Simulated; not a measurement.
# HoRbS2, r2SCAN: a self-consistent calculation at fixed positions

Program: an electronic-structure code (development build), plane waves with its own PAW datasets. The cell is a known structure type with other elements put in, at an estimated volume. It was generated, and needn't be a real material.

## Input

Lengths are in Å, energies in eV and positions fractional. Keys for the starting density, mixing and convergence are left out.

```yaml
crystal:
  lattice:
    - [3.984947, 0.0, 0.0]
    - [-1.992474, 3.451072, 0.0]
    - [-1.992474, 1.150357, 7.497049]
  atoms:
    - { symbol: Ho, position: [0.5, 0.5, 0.5] }
    - { symbol: Rb, position: [0.0, 0.0, 0.0] }
    - { symbol: S, position: [0.2309, 0.7691, 0.6927] }
    - { symbol: S, position: [0.7691, 0.2309, 0.3073] }
kpoints:
  mp_grid: { grid: [5, 5, 3], shift: [0.0, 0.0, 0.0] }
magnetization:
  spin_polarized: false
scf:
  occupations: { method: fermi_dirac, width: 0.0412 }
  lower_state_search: standard
hamiltonian:
  pseudopotentials: { kind: paw }
  xc: r2scan
basis:
  ecutwfc: 500
```

## Result

- Free energy: -16425.2981 eV per cell, -4106.3245 eV per atom (its zero depends on the PAW datasets)
- Energy extrapolated to zero smearing: -16425.2415 eV per cell
- Valence electrons: 42
- k-points at the start of the run: 24
- Spin: not polarised

Electrons near each atom are the smooth valence density's integral over a sphere (radii in Å: Ho 1.40, Rb 1.40, S 1.32). The spheres may overlap, only waves up to 11 Å⁻¹ are summed, and the values aren't ionic charges.

| Atom | Electrons |
|---|---|
| Ho 1 | 18.87 |
| Rb 2 | 7.50 |
| S 3 | 5.43 |
| S 4 | 5.43 |

Long-wave Fourier components of the smooth valence density, as its integral over the cell times exp(-iG·r), in electrons:

| h k l | d, Å | Re | Im |
|---|---|---|---|
| 0 0 1 | 7.497 | -15.3 | 0.00 |
| 0 0 2 | 3.748 | 15.0 | 0.00 |
| 0 1 0 | 3.411 | -8.92 | 0.00 |
| 1 0 0 | 3.411 | -8.92 | 0.00 |
| 1 -1 -1 | 3.411 | -8.91 | 0.00 |
| 0 1 1 | 3.299 | 12.9 | 0.00 |
| 1 0 -1 | 3.299 | 12.9 | 0.00 |
| 1 -1 0 | 3.299 | 12.9 | 0.00 |
| 0 1 -1 | 2.941 | 22.0 | 0.00 |
| 1 0 1 | 2.941 | 22.0 | 0.00 |
| 1 -1 -2 | 2.941 | 22.0 | 0.00 |
| 0 1 2 | 2.738 | -6.43 | 0.00 |
| 1 -1 1 | 2.738 | -6.44 | 0.00 |
| 1 0 -2 | 2.738 | -6.43 | 0.00 |

This state isn't known to be the ground state.
